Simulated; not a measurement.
# Al4I2Br2, a composed functional: a self-consistent calculation at fixed positions

Program: an electronic-structure code (development build), plane waves with its own PAW datasets. The cell is a known structure type with other elements put in, then strained and with its atoms displaced. It was generated, and needn't be a real material.

## Input

Lengths are in Å, energies in eV and positions fractional. Keys for the starting density, mixing and convergence are left out.

```yaml
crystal:
  lattice:
    - [7.0879, -0.00343, -0.008416]
    - [-0.002104, 4.348683, 0.014046]
    - [-0.008663, 0.023682, 7.334026]
  atoms:
    - { symbol: Al, position: [0.523205, 0.98345, 0.741919] }
    - { symbol: Al, position: [0.995671, 0.517029, 0.756447] }
    - { symbol: Al, position: [0.532502, 0.017655, 0.262081] }
    - { symbol: Al, position: [0.008309, 0.487396, 0.250224] }
    - { symbol: I, position: [0.153013, 0.995362, 0.510871] }
    - { symbol: I, position: [0.347935, 0.469491, 0.987661] }
    - { symbol: Br, position: [0.70052, 0.522948, 0.517737] }
    - { symbol: Br, position: [0.845789, 0.024263, 0.998435] }
kpoints:
  mp_grid: { grid: [2, 3, 1], shift: [0, 0, 0] }
magnetization:
  spin_polarized: false
scf:
  occupations: { method: fermi_dirac }
hamiltonian:
  pseudopotentials: { kind: paw }
  xc:
    exchange: hjs_pbesol
    correlation: pbesol
    exx: { coeff: 0.329, omega: 0.249 }
basis:
  ecutwfc: 420
```

## Result

The hybrid ran on the mesh above. Its free energy and density were then corrected to a 3×4×3 mesh, by adding the change that a PBEsol run showed between the two meshes.

- Free energy: -22565.9227 eV per cell, -2820.7403 eV per atom (its zero depends on the PAW datasets)
- Valence electrons: 60
- k-points at the start of the run: 4
- Spin: not polarised

Electrons near each atom are the smooth valence density's integral over a sphere (radii in Å: Al 1.40, I 1.40, Br 1.40). The spheres may overlap, only waves up to 11 Å⁻¹ are summed, and the values aren't ionic charges.

| Atom | Electrons |
|---|---|
| Al 1 | 1.69 |
| Al 2 | 1.77 |
| Al 3 | 1.62 |
| Al 4 | 1.69 |
| I 5 | 15.13 |
| I 6 | 15.12 |
| Br 7 | 6.11 |
| Br 8 | 6.09 |

Long-wave Fourier components of the smooth valence density, as its integral over the cell times exp(-iG·r), in electrons:

| h k l | d, Å | Re | Im |
|---|---|---|---|
| 0 0 1 | 7.334 | -0.15 | 3.00 |
| 1 0 0 | 7.088 | 1.59 | -13.6 |
| 1 0 -1 | 5.103 | -12.1 | -0.34 |
| 1 0 1 | 5.091 | -10.1 | -0.84 |
| 0 1 0 | 4.349 | 0.17 | -2.09 |
| 0 1 1 | 3.751 | -16.2 | -4.27 |
| 0 1 -1 | 3.730 | -15.7 | -3.29 |
| 1 -1 0 | 3.708 | 14.9 | -1.43 |
| 1 1 0 | 3.705 | 11.6 | 0.67 |
| 0 0 2 | 3.667 | 27.4 | -0.44 |
| 2 0 0 | 3.544 | -8.95 | 0.76 |
| 1 -1 -1 | 3.318 | 1.55 | 21.5 |
| 1 1 1 | 3.313 | 0.06 | 25.3 |
| 1 1 -1 | 3.301 | -0.46 | 23.6 |

This state isn't known to be the ground state.
